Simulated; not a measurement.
# Lu2H4Ni2Ga2Fe4, a composed functional: a self-consistent calculation at fixed positions

Program: an electronic-structure code (development build), plane waves with its own PAW datasets. The cell is a stack of two films. It was generated, and needn't be a real material.

## Input

Lengths are in Å, energies in eV and positions fractional. Keys for the starting density, mixing and convergence are left out.

```yaml
crystal:
  lattice:
    - [3.778991, -0.004896, -0.019064]
    - [1.885256, 3.319073, -0.007011]
    - [-0.064907, 0.009912, 12.896246]
  atoms:
    - { symbol: Lu, position: [0.570871, 0.163219, 0.099423] }
    - { symbol: Lu, position: [0.918118, 0.444918, 0.291463] }
    - { symbol: H, position: [0.947243, 0.45823, 0.147596] }
    - { symbol: H, position: [0.27535, 0.769845, 0.344461] }
    - { symbol: H, position: [0.264705, 0.793144, 0.042567] }
    - { symbol: H, position: [0.594234, 0.118501, 0.238697] }
    - { symbol: Ni, position: [0.593065, 0.305748, 0.647115] }
    - { symbol: Ni, position: [0.899031, 0.659726, 0.949735] }
    - { symbol: Ga, position: [0.928272, 0.630273, 0.508007] }
    - { symbol: Ga, position: [0.216215, 0.953953, 0.797105] }
    - { symbol: Fe, position: [0.265785, 0.969939, 0.578427] }
    - { symbol: Fe, position: [0.585972, 0.297218, 0.863954] }
    - { symbol: Fe, position: [0.598462, 0.29213, 0.429233] }
    - { symbol: Fe, position: [0.921377, 0.643761, 0.717002] }
kpoints:
  mp_grid: { grid: [6, 5, 2], shift: [0.0, 0.0, 0.0] }
magnetization:
  spin_polarized: false
scf:
  occupations: { method: methfessel_paxton, width: 0.1107 }
  lower_state_search: "off"
hamiltonian:
  pseudopotentials: { kind: paw }
  xc: { exchange: { b88: 0.42, rpw86: 0.58 }, correlation: lyp }
basis:
  ecutwfc: 420
```

## Result

- Free energy: -66936.6724 eV per cell, -4781.1909 eV per atom (its zero depends on the PAW datasets)
- Energy extrapolated to zero smearing: -66936.6723 eV per cell
- Valence electrons: 180
- k-points at the start of the run: 32
- Spin: not polarised

Electrons near each atom are the smooth valence density's integral over a sphere (radii in Å: Lu 1.40, H 0.66, Ni 1.38, Ga 1.40, Fe 1.40). The spheres may overlap, only waves up to 11 Å⁻¹ are summed, and the values aren't ionic charges.

| Atom | Electrons |
|---|---|
| Lu 1 | 23.08 |
| Lu 2 | 23.18 |
| H 3 | 0.76 |
| H 4 | 0.67 |
| H 5 | 0.65 |
| H 6 | 0.77 |
| Ni 7 | 18.00 |
| Ni 8 | 17.64 |
| Ga 9 | 12.65 |
| Ga 10 | 12.66 |
| Fe 11 | 15.95 |
| Fe 12 | 15.89 |
| Fe 13 | 15.89 |
| Fe 14 | 15.99 |

Long-wave Fourier components of the smooth valence density, as its integral over the cell times exp(-iG·r), in electrons:

| h k l | d, Å | Re | Im |
|---|---|---|---|
| 0 0 1 | 12.896 | -9.18 | 19.6 |
| 0 0 2 | 6.448 | -0.35 | -3.80 |
| 0 0 3 | 4.299 | 5.53 | 4.57 |
| 0 1 0 | 3.321 | -19.9 | -24.1 |
| 1 0 0 | 3.288 | -1.19 | 33.9 |
| 1 1 0 | 3.281 | -10.8 | 21.2 |
| 0 0 4 | 3.224 | -10.7 | -10.2 |
| 0 1 1 | 3.218 | -9.16 | 11.5 |
| 0 1 -1 | 3.215 | 25.5 | -8.50 |
| 1 0 -1 | 3.194 | -16.9 | 10.1 |
| 1 1 -1 | 3.186 | -4.07 | 5.87 |
| 1 0 1 | 3.179 | 5.26 | 4.57 |
| 1 1 1 | 3.174 | -13.7 | 32.9 |
| 0 1 2 | 2.955 | 3.35 | -16.3 |

This state isn't known to be the ground state.
